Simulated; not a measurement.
# Pr2NdInO, r2SCAN: a self-consistent calculation at fixed positions

Program: an electronic-structure code (development build), plane waves with its own PAW datasets. The cell is a crystal's, with a point defect. It was generated, and needn't be a real material.

## Input

Lengths are in Å, energies in eV and positions fractional. Keys for the starting density, mixing and convergence are left out.

```yaml
crystal:
  lattice:
    - [4.940043, -0.003735, 0.015388]
    - [-0.003735, 4.942194, 0.004724]
    - [0.015388, 0.004724, 4.939735]
  atoms:
    - { symbol: Pr, position: [0.017506, 0.508232, 0.49844] }
    - { symbol: Pr, position: [0.520321, 0.017367, 0.489966] }
    - { symbol: Nd, position: [0.50134, 0.499865, 0.013736] }
    - { symbol: In, position: [0.995581, 0.006002, 0.985447] }
    - { symbol: O, position: [0.495518, 0.500989, 0.497654] }
kpoints:
  mp_grid: { grid: [4, 4, 4], shift: [0.0, 0.0, 0.0] }
magnetization:
  spin_polarized: false
scf:
  occupations: { method: fermi_dirac, width: 0.0176 }
  lower_state_search: standard
hamiltonian:
  pseudopotentials: { kind: paw }
  xc: r2scan
basis:
  ecutwfc: 500
```

## Result

- Free energy: -27422.4187 eV per cell, -5484.4837 eV per atom (its zero depends on the PAW datasets)
- Energy extrapolated to zero smearing: -27422.4052 eV per cell
- Valence electrons: 59
- k-points at the start of the run: 36
- Spin: not polarised

Electrons near each atom are the smooth valence density's integral over a sphere (radii in Å: Pr 1.40, Nd 1.40, In 1.40, O 0.95). The spheres may overlap, only waves up to 11 Å⁻¹ are summed, and the values aren't ionic charges.

| Atom | Electrons |
|---|---|
| Pr 1 | 10.49 |
| Pr 2 | 10.49 |
| Nd 3 | 11.61 |
| In 4 | 11.52 |
| O 5 | 5.72 |

Long-wave Fourier components of the smooth valence density, as its integral over the cell times exp(-iG·r), in electrons:

| h k l | d, Å | Re | Im |
|---|---|---|---|
| 0 1 0 | 4.942 | -5.10 | -0.91 |
| 1 0 0 | 4.940 | -5.04 | 0.39 |
| 0 0 1 | 4.940 | -3.06 | -0.69 |
| 1 0 1 | 3.504 | 5.66 | 2.23 |
| 0 1 1 | 3.497 | 5.68 | 1.22 |
| 1 -1 0 | 3.497 | 7.65 | 1.17 |
| 1 1 0 | 3.491 | 7.93 | 2.64 |
| 0 1 -1 | 3.490 | 5.71 | -1.15 |
| 1 0 -1 | 3.482 | 5.60 | -1.56 |
| 1 1 1 | 2.859 | 19.1 | -1.84 |
| 1 -1 1 | 2.858 | 19.2 | 0.29 |
| 1 -1 -1 | 2.850 | 19.2 | -0.55 |
| 1 1 -1 | 2.843 | 18.8 | -2.65 |
| 0 2 0 | 2.471 | 22.9 | -1.78 |

This state isn't known to be the ground state.
